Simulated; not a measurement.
# EuB6, PBE +U: a self-consistent calculation at fixed positions

Program: an electronic-structure code (development build), plane waves with its own PAW datasets. The cell is a known structure type with other elements put in, at an estimated volume. It was generated, and needn't be a real material.

## Input

Lengths are in Å, energies in eV and positions fractional. Keys for the starting density, mixing and convergence are left out.

```yaml
crystal:
  lattice:
    - [4.25262249, 0.0, 0.0]
    - [0.0, 4.25262249, 0.0]
    - [0.0, 0.0, 4.25262249]
  atoms:
    - { symbol: Eu, position: [0.5, 0.5, 0.5] }
    - { symbol: B, position: [0.0, 0.0, 0.293] }
    - { symbol: B, position: [0.0, 0.0, 0.707] }
    - { symbol: B, position: [0.293, 0.0, 0.0] }
    - { symbol: B, position: [0.707, 0.0, 0.0] }
    - { symbol: B, position: [0.0, 0.293, 0.0] }
    - { symbol: B, position: [0.0, 0.707, 0.0] }
kpoints:
  mp_grid: { grid: [4, 4, 4], shift: [0.5, 0.5, 0.5] }
magnetization:
  spin_polarized: true
scf:
  occupations: { method: fermi_dirac, width: 0.0526 }
hamiltonian:
  pseudopotentials: { kind: paw }
  xc: pbe
  hubbard:
    projectors: all-electron-ortho-atomic
    sites: [{ species: Eu, l: f, u_eff: 7.41 }]
basis:
  ecutwfc: 420
```

## Result

- Free energy: -9704.7622 eV per cell, -1386.3946 eV per atom (its zero depends on the PAW datasets)
- Energy extrapolated to zero smearing: -9704.7622 eV per cell
- Valence electrons: 35
- k-points at the start of the run: 4
- Spin: collinear
- Total spin moment of the cell: about 7.0 μB

Electrons near each atom are the smooth valence density's integral over a sphere (radii in Å: Eu 1.40, B 1.15). The spheres may overlap, only waves up to 11 Å⁻¹ are summed, and the values aren't ionic charges. The spin moments are the program's own, from other spheres that don't overlap.

| Atom | Electrons | Spin moment, μB |
|---|---|---|
| Eu 1 | 14.82 | 6.91 |
| B 2 | 3.46 | -0.01 |
| B 3 | 3.46 | -0.01 |
| B 4 | 3.46 | -0.01 |
| B 5 | 3.46 | -0.01 |
| B 6 | 3.46 | -0.01 |
| B 7 | 3.46 | -0.01 |

Eigenvalues of the Hubbard occupation matrices (spin up; spin down):

- Eu 1 4f: 0.99 0.99 0.99 0.99 0.99 0.99 1.00; 0.00 0.00 0.00 0.00 0.00 0.00 0.00

Long-wave Fourier components of the smooth valence density, as its integral over the cell times exp(-iG·r), in electrons:

| h k l | d, Å | Re | Im |
|---|---|---|---|
| 0 0 1 | 4.253 | -5.20 | 0.00 |
| 0 1 0 | 4.253 | -5.20 | 0.00 |
| 1 0 0 | 4.253 | -5.20 | 0.00 |
| 0 1 1 | 3.007 | 11.1 | 0.00 |
| 0 1 -1 | 3.007 | 11.1 | 0.00 |
| 1 0 1 | 3.007 | 11.1 | 0.00 |
| 1 0 -1 | 3.007 | 11.1 | 0.00 |
| 1 1 0 | 3.007 | 11.1 | 0.00 |
| 1 -1 0 | 3.007 | 11.1 | 0.00 |
| 1 1 1 | 2.455 | -9.69 | 0.00 |
| 1 1 -1 | 2.455 | -9.69 | 0.00 |
| 1 -1 1 | 2.455 | -9.69 | 0.00 |
| 1 -1 -1 | 2.455 | -9.69 | 0.00 |
| 0 0 2 | 2.126 | 8.14 | 0.00 |

This state isn't known to be the ground state.
